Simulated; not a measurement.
# Ni4Ti4O12, PBE +U: a self-consistent calculation at fixed positions

Program: an electronic-structure code (development build), plane waves with its own PAW datasets. The cell is a known structure type with other elements put in, at an estimated volume. It was generated, and needn't be a real material.

## Input

Lengths are in Å, energies in eV and positions fractional. Keys for the starting density, mixing and convergence are left out.

```yaml
crystal:
  lattice:
    - [2.51219456, 4.35124551, 0.0]
    - [-5.02438913, 8.70249102, 0.0]
    - [-2.51219456, 1.45041153, 4.63599893]
  atoms:
    - { symbol: Ni, position: [0.3554, 0.1446, 0.0662], spin: 2.0 }
    - { symbol: Ni, position: [0.3554, 0.6446, 0.0662], spin: -2.0 }
    - { symbol: Ni, position: [0.6446, 0.3554, 0.9338], spin: -2.0 }
    - { symbol: Ni, position: [0.6446, 0.8554, 0.9338], spin: 2.0 }
    - { symbol: Ti, position: [0.14638, 0.35362, 0.43914], spin: 1.0 }
    - { symbol: Ti, position: [0.14638, 0.85362, 0.43914], spin: 1.0 }
    - { symbol: Ti, position: [0.85362, 0.14638, 0.56086], spin: -1.0 }
    - { symbol: Ti, position: [0.85362, 0.64638, 0.56086], spin: 1.0 }
    - { symbol: O, position: [0.56221, 0.108085, 0.73506] }
    - { symbol: O, position: [0.56221, 0.608085, 0.73506] }
    - { symbol: O, position: [0.22162, 0.413575, 0.73506] }
    - { symbol: O, position: [0.22162, 0.913575, 0.73506] }
    - { symbol: O, position: [0.95123, 0.24328, 0.73506] }
    - { symbol: O, position: [0.95123, 0.74328, 0.73506] }
    - { symbol: O, position: [0.43779, 0.391915, 0.26494] }
    - { symbol: O, position: [0.43779, 0.891915, 0.26494] }
    - { symbol: O, position: [0.77838, 0.086425, 0.26494] }
    - { symbol: O, position: [0.77838, 0.586425, 0.26494] }
    - { symbol: O, position: [0.04877, 0.25672, 0.26494] }
    - { symbol: O, position: [0.04877, 0.75672, 0.26494] }
kpoints:
  mp_grid: { grid: [4, 3, 4], shift: [0.5, 0.5, 0.5] }
magnetization:
  spin_polarized: true
scf:
  occupations: { method: cold, width: 0.27 }
hamiltonian:
  pseudopotentials: { kind: paw }
  xc: pbe
  hubbard:
    projectors: all-electron-ortho-atomic
    sites:
      - { species: Ni, l: d, u_eff: 6.6 }
      - { species: Ti, l: d, u_eff: 4.14 }
basis:
  ecutwfc: 420
```

## Result

- Free energy: -40159.6376 eV per cell, -2007.9819 eV per atom (its zero depends on the PAW datasets)
- Energy extrapolated to zero smearing: -40159.6376 eV per cell
- Valence electrons: 192
- k-points at the start of the run: 24
- Spin: collinear
- Total spin moment of the cell: about 0.0 μB

Electrons near each atom are the smooth valence density's integral over a sphere (radii in Å: Ni 1.38, Ti 1.40, O 0.95). The spheres may overlap, only waves up to 11 Å⁻¹ are summed, and the values aren't ionic charges. The spin moments are the program's own, from other spheres that don't overlap.

| Atom | Electrons | Spin moment, μB |
|---|---|---|
| Ni 1 | 17.42 | 1.72 |
| Ni 2 | 17.42 | -1.72 |
| Ni 3 | 17.42 | -1.72 |
| Ni 4 | 17.42 | 1.72 |
| Ti 5 | 12.16 | -0.01 |
| Ti 6 | 12.16 | 0.01 |
| Ti 7 | 12.16 | 0.01 |
| Ti 8 | 12.16 | -0.01 |
| O 9 | 5.80 | 0.04 |
| O 10 | 5.80 | -0.04 |
| O 11 | 5.80 | 0.00 |
| O 12 | 5.80 | 0.00 |
| O 13 | 5.80 | 0.00 |
| O 14 | 5.80 | 0.00 |
| O 15 | 5.80 | -0.04 |
| O 16 | 5.80 | 0.04 |
| O 17 | 5.80 | 0.00 |
| O 18 | 5.80 | 0.00 |
| O 19 | 5.80 | 0.00 |
| O 20 | 5.80 | 0.00 |

Long-wave Fourier components of the smooth valence density, as its integral over the cell times exp(-iG·r), in electrons:

| h k l | d, Å | Re | Im |
|---|---|---|---|
| 0 0 1 | 4.636 | 16.7 | 0.00 |
| 0 2 1 | 4.153 | -11.7 | 0.00 |
| 1 0 0 | 4.153 | -11.7 | 0.00 |
| 1 2 0 | 4.153 | -11.7 | 0.00 |
| 0 2 0 | 3.689 | -29.2 | 0.00 |
| 1 0 -1 | 3.689 | -29.2 | 0.00 |
| 1 2 1 | 3.689 | -29.2 | 0.00 |
| 1 2 -1 | 2.716 | -62.8 | 0.00 |
| 1 0 1 | 2.716 | -62.8 | 0.00 |
| 0 2 2 | 2.716 | -62.8 | 0.00 |
| 1 -2 -1 | 2.512 | 50.7 | 0.00 |
| 1 4 1 | 2.512 | 50.7 | 0.00 |
| 2 2 0 | 2.512 | 50.7 | 0.00 |
| 0 2 -1 | 2.344 | 3.13 | 0.00 |

This state isn't known to be the ground state.
